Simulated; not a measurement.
# Cm4O4, r2SCAN: a self-consistent calculation at fixed positions

Program: an electronic-structure code (development build), plane waves with its own PAW datasets. The cell is disordered. It was generated, and needn't be a real material.

## Input

Lengths are in Å, energies in eV and positions fractional. Keys for the starting density, mixing and convergence are left out.

```yaml
crystal:
  lattice:
    - [4.497371, -0.215168, 0.780261]
    - [-1.047659, 5.234517, -0.42193]
    - [-0.190653, 0.713526, 6.205028]
  atoms:
    - { symbol: Cm, position: [0.505868, 0.10931, 0.057258] }
    - { symbol: Cm, position: [0.309154, 0.696643, 0.454467] }
    - { symbol: Cm, position: [0.867346, 0.679952, 0.101179] }
    - { symbol: Cm, position: [0.940486, 0.123967, 0.418711] }
    - { symbol: O, position: [0.813738, 0.722199, 0.667513] }
    - { symbol: O, position: [0.342991, 0.73481, 0.841842] }
    - { symbol: O, position: [0.507276, 0.427209, 0.753693] }
    - { symbol: O, position: [0.893262, 0.362897, 0.752472] }
kpoints:
  mp_grid: { grid: [4, 4, 3], shift: [0.0, 0.5, 0.5] }
magnetization:
  spin_polarized: false
scf:
  occupations: { method: fermi_dirac }
  lower_state_search: standard
hamiltonian:
  pseudopotentials: { kind: paw }
  xc: r2scan
basis:
  ecutwfc: 500
```

## Result

- Free energy: -67044.8777 eV per cell, -8380.6097 eV per atom (its zero depends on the PAW datasets)
- Energy extrapolated to zero smearing: -67044.6660 eV per cell
- Valence electrons: 96
- k-points at the start of the run: 24
- Spin: not polarised

Electrons near each atom are the smooth valence density's integral over a sphere (radii in Å: Cm 1.40, O 0.95). The spheres may overlap, only waves up to 11 Å⁻¹ are summed, and the values aren't ionic charges.

| Atom | Electrons |
|---|---|
| Cm 1 | 15.60 |
| Cm 2 | 15.59 |
| Cm 3 | 15.59 |
| Cm 4 | 15.61 |
| O 5 | 5.50 |
| O 6 | 5.52 |
| O 7 | 5.38 |
| O 8 | 5.48 |

Long-wave Fourier components of the smooth valence density, as the integral over the cell of the density times exp(-iG·r), in electrons:

| h k l | d, Å | Re | Im |
|---|---|---|---|
| 0 0 1 | 6.174 | -0.87 | -5.16 |
| 0 1 0 | 5.167 | 0.53 | 11.5 |
| 1 0 0 | 4.373 | 1.21 | 6.55 |
| 0 1 1 | 4.120 | 1.33 | -14.4 |
| 1 -1 0 | 3.870 | -9.48 | -0.52 |
| 1 0 1 | 3.849 | -12.1 | 3.44 |
| 0 1 -1 | 3.822 | 0.55 | 10.5 |
| 1 -1 1 | 3.396 | -5.10 | -25.9 |
| 1 0 -1 | 3.341 | -11.9 | 14.2 |
| 1 -1 -1 | 3.174 | -4.19 | -25.4 |
| 0 0 2 | 3.087 | 10.4 | -1.47 |
| 1 1 0 | 2.978 | 5.41 | 1.39 |
| 1 1 1 | 2.849 | -19.9 | 13.7 |
| 0 1 2 | 2.744 | 16.0 | 5.88 |

This state isn't known to be the ground state. Spin polarisation was switched off, and a magnetic state may lie much lower.
